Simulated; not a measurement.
# FeSi4Er4, PBE: a self-consistent calculation at fixed positions

Program: an electronic-structure code (development build), plane waves with its own PAW datasets. The cell is a crystal's, with a point defect. It was generated, and needn't be a real material.

## Input

Lengths are in Å, energies in eV and positions fractional. Keys for the starting density, mixing and convergence are left out.

```yaml
crystal:
  lattice:
    - [0.041578, 4.056828, 0.016593]
    - [5.022463, -1.975925, 0.006009]
    - [-0.469726, 1.988619, -8.359909]
  atoms:
    - { symbol: Fe, position: [0.790938, 0.112969, 0.604874] }
    - { symbol: Si, position: [0.307183, 0.251628, 0.573435] }
    - { symbol: Si, position: [0.627162, 0.72278, 0.477546] }
    - { symbol: Si, position: [0.422153, 0.790998, 0.864747] }
    - { symbol: Si, position: [0.469793, 0.12049, 0.114997] }
    - { symbol: Er, position: [0.97488, 0.716929, 0.659276] }
    - { symbol: Er, position: [0.005049, 0.333912, 0.336629] }
    - { symbol: Er, position: [0.253075, 0.295037, 0.863987] }
    - { symbol: Er, position: [0.724882, 0.704625, 0.108169] }
kpoints:
  mp_grid: { grid: [5, 4, 2], shift: [0.5, 0.5, 0.5] }
magnetization:
  spin_polarized: false
scf:
  occupations: { method: fermi_dirac }
  lower_state_search: "off"
hamiltonian:
  pseudopotentials: { kind: paw }
  xc: pbe
basis:
  ecutwfc: 420
```

## Result

- Free energy: -55368.2520 eV per cell, -6152.0280 eV per atom (its zero depends on the PAW datasets)
- Energy extrapolated to zero smearing: -55367.2569 eV per cell
- Valence electrons: 120
- k-points at the start of the run: 20
- Spin: not polarised

Electrons near each atom are the smooth valence density's integral over a sphere (radii in Å: Fe 1.40, Si 1.40, Er 1.40). The spheres may overlap, only waves up to 11 Å⁻¹ are summed, and the values aren't ionic charges.

| Atom | Electrons |
|---|---|
| Fe 1 | 16.55 |
| Si 2 | 4.32 |
| Si 3 | 3.75 |
| Si 4 | 3.58 |
| Si 5 | 3.36 |
| Er 6 | 20.51 |
| Er 7 | 20.20 |
| Er 8 | 20.29 |
| Er 9 | 20.10 |

Long-wave Fourier components of the smooth valence density, as its integral over the cell times exp(-iG·r), in electrons:

| h k l | d, Å | Re | Im |
|---|---|---|---|
| 0 0 1 | 8.367 | -5.98 | 13.1 |
| 0 1 0 | 5.033 | -10.7 | -6.39 |
| 0 1 -1 | 4.434 | -6.47 | -1.85 |
| 0 1 1 | 4.201 | -6.78 | 17.0 |
| 0 0 2 | 4.183 | -7.29 | -14.3 |
| 1 0 0 | 3.720 | 27.9 | 12.6 |
| 1 0 1 | 3.671 | -9.02 | -6.71 |
| 1 -1 1 | 3.658 | 40.2 | -2.50 |
| 1 -1 0 | 3.635 | 18.7 | 11.9 |
| 0 1 -2 | 3.318 | -36.4 | 17.1 |
| 1 0 -1 | 3.180 | -33.1 | -11.6 |
| 1 -1 2 | 3.126 | -17.9 | 0.40 |
| 0 1 2 | 3.124 | 48.5 | -10.1 |
| 1 0 2 | 3.090 | 28.1 | 6.58 |

This state isn't known to be the ground state.
